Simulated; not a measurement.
# Se8Co8Ni, PBE +U: a self-consistent calculation at fixed positions

Program: an electronic-structure code (development build), plane waves with its own PAW datasets. The cell is a crystal's, with a point defect. It was generated, and needn't be a real material.

## Input

Lengths are in Å, energies in eV and positions fractional. Keys for the starting density, mixing and convergence are left out.

```yaml
crystal:
  lattice:
    - [5.587693, 3.123084, 0.023563]
    - [-3.669269, 6.149415, -0.016545]
    - [1.899395, 3.098376, 5.113248]
  atoms:
    - { symbol: Se, position: [0.041999, 0.180999, 0.257801] }
    - { symbol: Se, position: [0.061474, 0.68827, 0.22975] }
    - { symbol: Se, position: [0.538347, 0.922856, 0.223072] }
    - { symbol: Se, position: [0.532287, 0.422278, 0.217089] }
    - { symbol: Se, position: [0.462142, 0.589336, 0.725785] }
    - { symbol: Se, position: [0.460311, 0.038962, 0.763298] }
    - { symbol: Se, position: [0.951941, 0.308294, 0.730527] }
    - { symbol: Se, position: [0.962975, 0.831421, 0.738531] }
    - { symbol: Co, position: [0.023223, 0.012341, 0.969892], spin: 3.0 }
    - { symbol: Co, position: [0.993965, 0.484941, 0.029706], spin: 3.0 }
    - { symbol: Co, position: [0.48408, 0.749278, 0.005324], spin: 3.0 }
    - { symbol: Co, position: [0.488494, 0.235333, 0.011198], spin: 3.0 }
    - { symbol: Co, position: [0.239814, 0.655344, 0.518586], spin: 3.0 }
    - { symbol: Co, position: [0.261093, 0.136414, 0.495398], spin: 3.0 }
    - { symbol: Co, position: [0.788556, 0.871941, 0.458864], spin: 3.0 }
    - { symbol: Co, position: [0.752916, 0.3888, 0.505447], spin: 3.0 }
    - { symbol: Ni, position: [0.7172, 0.705948, 0.157829], spin: 2.0 }
kpoints:
  mp_grid: { grid: [4, 3, 4], shift: [0.0, 0.0, 0.0] }
magnetization:
  spin_polarized: true
scf:
  occupations: { method: tetrahedron }
hamiltonian:
  pseudopotentials: { kind: paw }
  xc: pbe
  hubbard: { projectors: atomic, sites: [{ species: Co, l: d, u_eff: 6.4 }] }
basis:
  ecutwfc: 420
```

## Result

- Free energy: -90576.4646 eV per cell, -5328.0273 eV per atom (its zero depends on the PAW datasets)
- Valence electrons: 282
- k-points at the start of the run: 26
- Spin: collinear

Electrons near each atom are the smooth valence density's integral over a sphere (radii in Å: Se 1.40, Co 1.39, Ni 1.38). The spheres may overlap, only waves up to 11 Å⁻¹ are summed, and the values aren't ionic charges. The spin moments are the program's own, from other spheres that don't overlap.

| Atom | Electrons | Spin moment, μB |
|---|---|---|
| Se 1 | 15.37 | -0.20 |
| Se 2 | 15.48 | -0.21 |
| Se 3 | 15.98 | -0.12 |
| Se 4 | 15.58 | -0.14 |
| Se 5 | 15.33 | -0.21 |
| Se 6 | 15.31 | -0.21 |
| Se 7 | 15.27 | -0.22 |
| Se 8 | 15.56 | -0.09 |
| Co 9 | 17.07 | 1.56 |
| Co 10 | 16.92 | 1.63 |
| Co 11 | 17.58 | 1.24 |
| Co 12 | 17.08 | 1.47 |
| Co 13 | 17.04 | 1.50 |
| Co 14 | 17.06 | 1.56 |
| Co 15 | 17.00 | 1.50 |
| Co 16 | 16.86 | 1.59 |
| Ni 17 | 19.21 | -0.24 |

Long-wave Fourier components of the smooth valence density, as its integral over the cell times exp(-iG·r), in electrons:

| h k l | d, Å | Re | Im |
|---|---|---|---|
| 0 1 0 | 6.764 | 1.51 | 19.5 |
| 1 0 1 | 5.440 | 3.00 | 9.29 |
| 1 0 0 | 5.404 | -0.55 | 9.18 |
| 0 0 1 | 5.106 | 11.5 | -16.7 |
| 0 1 1 | 4.922 | 11.2 | 13.1 |
| 1 -1 0 | 4.699 | 12.8 | -3.07 |
| 1 1 1 | 4.587 | -10.9 | 15.1 |
| 1 -1 1 | 3.960 | 0.70 | -12.0 |
| 1 1 0 | 3.866 | -9.22 | -14.8 |
| 0 1 -1 | 3.554 | -9.46 | -1.91 |
| 0 2 0 | 3.382 | -19.7 | -4.79 |
| 0 2 1 | 3.373 | -0.38 | 10.5 |
| 2 0 1 | 3.199 | 48.6 | 0.14 |
| 1 -2 0 | 3.162 | 59.4 | -7.76 |

This state isn't known to be the ground state.
